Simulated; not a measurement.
# CTi, BLYP: a self-consistent calculation at fixed positions

Program: an electronic-structure code (development build), plane waves with its own PAW datasets. The cell is a crystal's, with a point defect. It was generated, and needn't be a real material.

## Input

Lengths are in Å, energies in eV and positions fractional. Keys for the starting density, mixing and convergence are left out.

```yaml
crystal:
  lattice:
    - [-0.030793, 2.16971, 2.149268]
    - [2.155333, -0.01279, 2.131266]
    - [2.164703, 2.161077, -0.02216]
  atoms:
    - { symbol: C, position: [0.036033, 0.976458, 0.985242] }
    - { symbol: Ti, position: [0.503946, 0.513195, 0.490962] }
kpoints:
  mp_grid: { grid: [7, 7, 7], shift: [0.0, 0.0, 0.5] }
magnetization:
  spin_polarized: false
scf:
  occupations: { method: cold, width: 0.1513 }
  lower_state_search: "off"
hamiltonian:
  pseudopotentials: { kind: paw }
  xc: blyp
basis:
  ecutwfc: 420
```

## Result

- Free energy: -2759.2366 eV per cell, -1379.6183 eV per atom (its zero depends on the PAW datasets)
- Energy extrapolated to zero smearing: -2759.2361 eV per cell
- Valence electrons: 16
- k-points at the start of the run: 172
- Spin: not polarised

Electrons near each atom are the smooth valence density's integral over a sphere (radii in Å: C 1.06, Ti 1.40). The spheres may overlap, only waves up to 11 Å⁻¹ are summed, and the values aren't ionic charges.

| Atom | Electrons |
|---|---|
| C 1 | 3.97 |
| Ti 2 | 11.53 |

Long-wave Fourier components of the smooth valence density, as its integral over the cell times exp(-iG·r), in electrons:

| h k l | d, Å | Re | Im |
|---|---|---|---|
| 1 0 0 | 2.523 | -4.34 | -0.30 |
| 0 0 1 | 2.510 | -4.27 | -0.17 |
| 0 1 0 | 2.495 | -4.25 | 0.81 |
| 1 1 1 | 2.476 | -4.22 | 0.34 |
| 0 1 1 | 2.175 | 6.82 | 0.25 |
| 1 0 1 | 2.172 | 6.84 | -0.05 |
| 1 1 0 | 2.151 | 6.73 | -0.68 |
| 1 -1 0 | 1.544 | 3.64 | -0.02 |
| 1 0 -1 | 1.544 | 3.63 | -0.42 |
| 0 1 -1 | 1.530 | 3.57 | -0.40 |
| 1 1 2 | 1.529 | 3.59 | 0.07 |
| 2 1 1 | 1.527 | 3.56 | -0.34 |
| 1 2 1 | 1.515 | 3.48 | -0.32 |
| 1 -1 -1 | 1.320 | -2.02 | -0.11 |

This state isn't known to be the ground state.
